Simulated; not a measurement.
# H2PtRb2, PBE: a self-consistent calculation at fixed positions

Program: an electronic-structure code (development build), plane waves with its own PAW datasets. The cell is a known structure type with other elements put in, at an estimated volume. It was generated, and needn't be a real material.

## Input

Lengths are in Å, energies in eV and positions fractional. Keys for the starting density, mixing and convergence are left out.

```yaml
crystal:
  lattice:
    - [5.387221, 0.0, 0.0]
    - [-2.693611, 4.665473, 0.0]
    - [0.0, 0.0, 5.242426]
  atoms:
    - { symbol: H, position: [0.0, 0.0, 0.3794] }
    - { symbol: H, position: [0.0, 0.0, 0.6206] }
    - { symbol: Pt, position: [0.0, 0.0, 0.0] }
    - { symbol: Rb, position: [0.3333, 0.6667, 0.2758] }
    - { symbol: Rb, position: [0.6667, 0.3333, 0.7242] }
kpoints:
  mp_grid: { grid: [4, 4, 4], shift: [0.0, 0.0, 0.0] }
magnetization:
  spin_polarized: false
scf:
  occupations: { method: fermi_dirac, width: 0.0248 }
  lower_state_search: "off"
hamiltonian:
  pseudopotentials: { kind: paw }
  xc: pbe
basis:
  ecutwfc: 420
```

## Result

- Free energy: -19089.3208 eV per cell, -3817.8642 eV per atom (its zero depends on the PAW datasets)
- Energy extrapolated to zero smearing: -19089.3180 eV per cell
- Valence electrons: 38
- k-points at the start of the run: 24
- Spin: not polarised

Electrons near each atom are the smooth valence density's integral over a sphere (radii in Å: H 0.66, Pt 1.40, Rb 1.40). The spheres may overlap, only waves up to 11 Å⁻¹ are summed, and the values aren't ionic charges.

| Atom | Electrons |
|---|---|
| H 1 | 0.59 |
| H 2 | 0.59 |
| Pt 3 | 16.85 |
| Rb 4 | 7.46 |
| Rb 5 | 7.46 |

Long-wave Fourier components of the smooth valence density, as its integral over the cell times exp(-iG·r), in electrons:

| h k l | d, Å | Re | Im |
|---|---|---|---|
| 0 0 1 | 5.242 | 12.0 | 0.00 |
| 1 0 0 | 4.665 | 10.3 | 0.00 |
| 0 1 0 | 4.665 | 10.3 | 0.00 |
| 1 -1 0 | 4.665 | 10.3 | 0.00 |
| 1 0 1 | 3.485 | 3.59 | 0.00 |
| 1 0 -1 | 3.485 | 20.5 | 0.00 |
| 0 1 1 | 3.485 | 20.5 | 0.00 |
| 0 1 -1 | 3.485 | 3.59 | 0.00 |
| 1 -1 1 | 3.485 | 20.5 | 0.00 |
| 1 -1 -1 | 3.485 | 3.60 | 0.00 |
| 1 1 0 | 2.694 | 18.0 | 0.00 |
| 2 -1 0 | 2.694 | 18.0 | 0.00 |
| 1 -2 0 | 2.694 | 18.0 | 0.00 |
| 0 0 2 | 2.621 | 2.94 | 0.00 |

This state isn't known to be the ground state.
